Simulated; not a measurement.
# Sb2Se4Sn, r2SCAN: a self-consistent calculation at fixed positions

Program: an electronic-structure code (development build), plane waves with its own PAW datasets. The cell is a known structure type with other elements put in, at an estimated volume. It was generated, and needn't be a real material.

## Input

Lengths are in Å, energies in eV and positions fractional. Keys for the starting density, mixing and convergence are left out.

```yaml
crystal:
  lattice:
    - [4.047137, 0.0, 0.0]
    - [-2.023568, 3.504924, 0.0]
    - [-2.023568, 1.168308, 13.052251]
  atoms:
    - { symbol: Sb, position: [0.432, 0.568, 0.296] }
    - { symbol: Sb, position: [0.568, 0.432, 0.704] }
    - { symbol: Se, position: [0.146, 0.854, 0.438] }
    - { symbol: Se, position: [0.854, 0.146, 0.562] }
    - { symbol: Sn, position: [0.0, 0.0, 0.0] }
    - { symbol: Se, position: [0.284, 0.716, 0.852] }
    - { symbol: Se, position: [0.716, 0.284, 0.148] }
kpoints:
  mp_grid: { grid: [5, 5, 2], shift: [0.0, 0.0, 0.0] }
magnetization:
  spin_polarized: false
scf:
  occupations: { method: fermi_dirac, width: 0.018 }
  lower_state_search: "off"
hamiltonian:
  pseudopotentials: { kind: paw }
  xc: r2scan
basis:
  ecutwfc: 500
```

## Result

- Free energy: -40950.3094 eV per cell, -5850.0442 eV per atom (its zero depends on the PAW datasets)
- Energy extrapolated to zero smearing: -40950.3089 eV per cell
- Valence electrons: 108
- k-points at the start of the run: 18
- Spin: not polarised

Electrons near each atom are the smooth valence density's integral over a sphere (radii in Å: Sb 1.40, Se 1.40, Sn 1.40). The spheres may overlap, only waves up to 11 Å⁻¹ are summed, and the values aren't ionic charges.

| Atom | Electrons |
|---|---|
| Sb 1 | 12.80 |
| Sb 2 | 12.80 |
| Se 3 | 14.85 |
| Se 4 | 14.85 |
| Sn 5 | 11.98 |
| Se 6 | 14.93 |
| Se 7 | 14.93 |

Long-wave Fourier components of the smooth valence density, as the integral over the cell of the density times exp(-iG·r), in electrons:

| h k l | d, Å | Re | Im |
|---|---|---|---|
| 0 0 1 | 13.052 | -4.98 | 0.00 |
| 0 0 2 | 6.526 | 2.69 | 0.00 |
| 0 0 3 | 4.351 | -7.43 | 0.00 |
| 0 1 0 | 3.491 | 0.56 | 0.00 |
| 1 0 0 | 3.491 | 0.56 | 0.00 |
| 1 -1 -1 | 3.491 | 0.55 | 0.00 |
| 1 -1 0 | 3.450 | -5.80 | 0.00 |
| 0 1 1 | 3.450 | -5.79 | 0.00 |
| 1 0 -1 | 3.450 | -5.79 | 0.00 |
| 0 1 -1 | 3.300 | 1.38 | 0.00 |
| 1 0 1 | 3.300 | 1.38 | 0.00 |
| 1 -1 -2 | 3.300 | 1.38 | 0.00 |
| 0 0 4 | 3.263 | -2.94 | 0.00 |
| 0 1 2 | 3.199 | -4.31 | 0.00 |

This state isn't known to be the ground state.
